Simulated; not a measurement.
# CaAuSn3, PBE: a self-consistent calculation at fixed positions

Program: an electronic-structure code (development build), plane waves with its own PAW datasets. The cell is a known structure type with other elements put in, then strained and with its atoms displaced. It was generated, and needn't be a real material.

## Input

Lengths are in Å, energies in eV and positions fractional. Keys for the starting density, mixing and convergence are left out.

```yaml
crystal:
  lattice:
    - [-0.105513, 4.954492, 0.1489]
    - [5.033237, -0.105513, -0.049785]
    - [2.519206, 2.258965, -5.324459]
  atoms:
    - { symbol: Ca, position: [0.974859, 0.995064, 0.981067] }
    - { symbol: Au, position: [0.370307, 0.395364, 0.247018] }
    - { symbol: Sn, position: [0.584282, 0.612886, 0.809338] }
    - { symbol: Sn, position: [0.274082, 0.774729, 0.465055] }
    - { symbol: Sn, position: [0.826406, 0.2806, 0.438539] }
kpoints:
  mp_grid: { grid: [4, 4, 4], shift: [0.5, 0.5, 0.5] }
magnetization:
  spin_polarized: false
scf:
  occupations: { method: fermi_dirac }
  lower_state_search: "off"
hamiltonian:
  pseudopotentials: { kind: paw }
  xc: pbe
basis:
  ecutwfc: 420
```

## Result

- Free energy: -33039.3704 eV per cell, -6607.8741 eV per atom (its zero depends on the PAW datasets)
- Energy extrapolated to zero smearing: -33039.3306 eV per cell
- Valence electrons: 71
- k-points at the start of the run: 32
- Spin: not polarised

Electrons near each atom are the smooth valence density's integral over a sphere (radii in Å: Ca 1.40, Au 1.40, Sn 1.40). The spheres may overlap, only waves up to 11 Å⁻¹ are summed, and the values aren't ionic charges.

| Atom | Electrons |
|---|---|
| Ca 1 | 8.33 |
| Au 2 | 18.17 |
| Sn 3 | 12.43 |
| Sn 4 | 12.26 |
| Sn 5 | 12.32 |

Long-wave Fourier components of the smooth valence density, as its integral over the cell times exp(-iG·r), in electrons:

| h k l | d, Å | Re | Im |
|---|---|---|---|
| 0 0 1 | 5.366 | -9.60 | -11.3 |
| 1 0 0 | 4.597 | -9.24 | -5.55 |
| 0 1 1 | 4.586 | -13.3 | 7.77 |
| 0 1 0 | 4.522 | -13.3 | -1.98 |
| 1 0 1 | 4.391 | -14.3 | 5.53 |
| 1 -1 0 | 3.601 | 10.4 | 7.23 |
| 1 1 1 | 3.455 | 10.1 | 3.87 |
| 1 -1 -1 | 3.072 | 23.0 | -2.13 |
| 1 0 -1 | 2.985 | 11.9 | 2.37 |
| 1 1 0 | 2.945 | 23.0 | -2.45 |
| 0 1 2 | 2.941 | 17.1 | 1.88 |
| 1 -1 1 | 2.914 | 24.4 | 0.42 |
| 0 1 -1 | 2.890 | 16.1 | -2.86 |
| 1 1 2 | 2.867 | 22.8 | -0.04 |

This state isn't known to be the ground state.
